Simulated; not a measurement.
# Sn2LaNi2, PBE: a self-consistent calculation at fixed positions

Program: an electronic-structure code (development build), plane waves with its own PAW datasets. The cell is a known structure type with other elements put in, at an estimated volume. It was generated, and needn't be a real material.

## Input

Lengths are in Å, energies in eV and positions fractional. Keys for the starting density, mixing and convergence are left out.

```yaml
crystal:
  lattice:
    - [0.0, 4.405274, 0.0]
    - [4.405274, 0.0, 0.0]
    - [2.202637, 2.202637, -5.037867]
  atoms:
    - { symbol: Sn, position: [0.375, 0.375, 0.25] }
    - { symbol: Sn, position: [0.625, 0.625, 0.75] }
    - { symbol: La, position: [0.0, 0.0, 0.0] }
    - { symbol: Ni, position: [0.75, 0.25, 0.5] }
    - { symbol: Ni, position: [0.25, 0.75, 0.5] }
kpoints:
  mp_grid: { grid: [5, 5, 4], shift: [0.5, 0.5, 0.0] }
magnetization:
  spin_polarized: false
scf:
  occupations: { method: fermi_dirac }
  lower_state_search: "off"
hamiltonian:
  pseudopotentials: { kind: paw }
  xc: pbe
basis:
  ecutwfc: 420
```

## Result

- Free energy: -29980.0062 eV per cell, -5996.0012 eV per atom (its zero depends on the PAW datasets)
- Energy extrapolated to zero smearing: -29979.9433 eV per cell
- Valence electrons: 75
- k-points at the start of the run: 33
- Spin: not polarised

Electrons near each atom are the smooth valence density's integral over a sphere (radii in Å: Sn 1.40, La 1.40, Ni 1.38). The spheres may overlap, only waves up to 11 Å⁻¹ are summed, and the values aren't ionic charges.

| Atom | Electrons |
|---|---|
| Sn 1 | 12.64 |
| Sn 2 | 12.64 |
| La 3 | 8.20 |
| Ni 4 | 17.74 |
| Ni 5 | 17.74 |

Long-wave Fourier components of the smooth valence density, as its integral over the cell times exp(-iG·r), in electrons:

| h k l | d, Å | Re | Im |
|---|---|---|---|
| 0 0 1 | 5.038 | -25.0 | 0.00 |
| 0 1 0 | 4.036 | -8.28 | 0.00 |
| 0 1 1 | 4.036 | -8.28 | 0.00 |
| 1 0 0 | 4.036 | -8.28 | 0.00 |
| 1 0 1 | 4.036 | -8.28 | 0.00 |
| 1 1 1 | 3.115 | -6.75 | 0.00 |
| 1 -1 0 | 3.115 | -6.75 | 0.00 |
| 0 1 2 | 2.671 | 13.5 | 0.00 |
| 0 1 -1 | 2.671 | 13.5 | 0.00 |
| 1 0 2 | 2.671 | 13.5 | 0.00 |
| 1 0 -1 | 2.671 | 13.5 | 0.00 |
| 1 1 0 | 2.649 | 28.6 | 0.00 |
| 1 1 2 | 2.649 | 28.6 | 0.00 |
| 1 -1 1 | 2.649 | 28.6 | 0.00 |

This state isn't known to be the ground state.
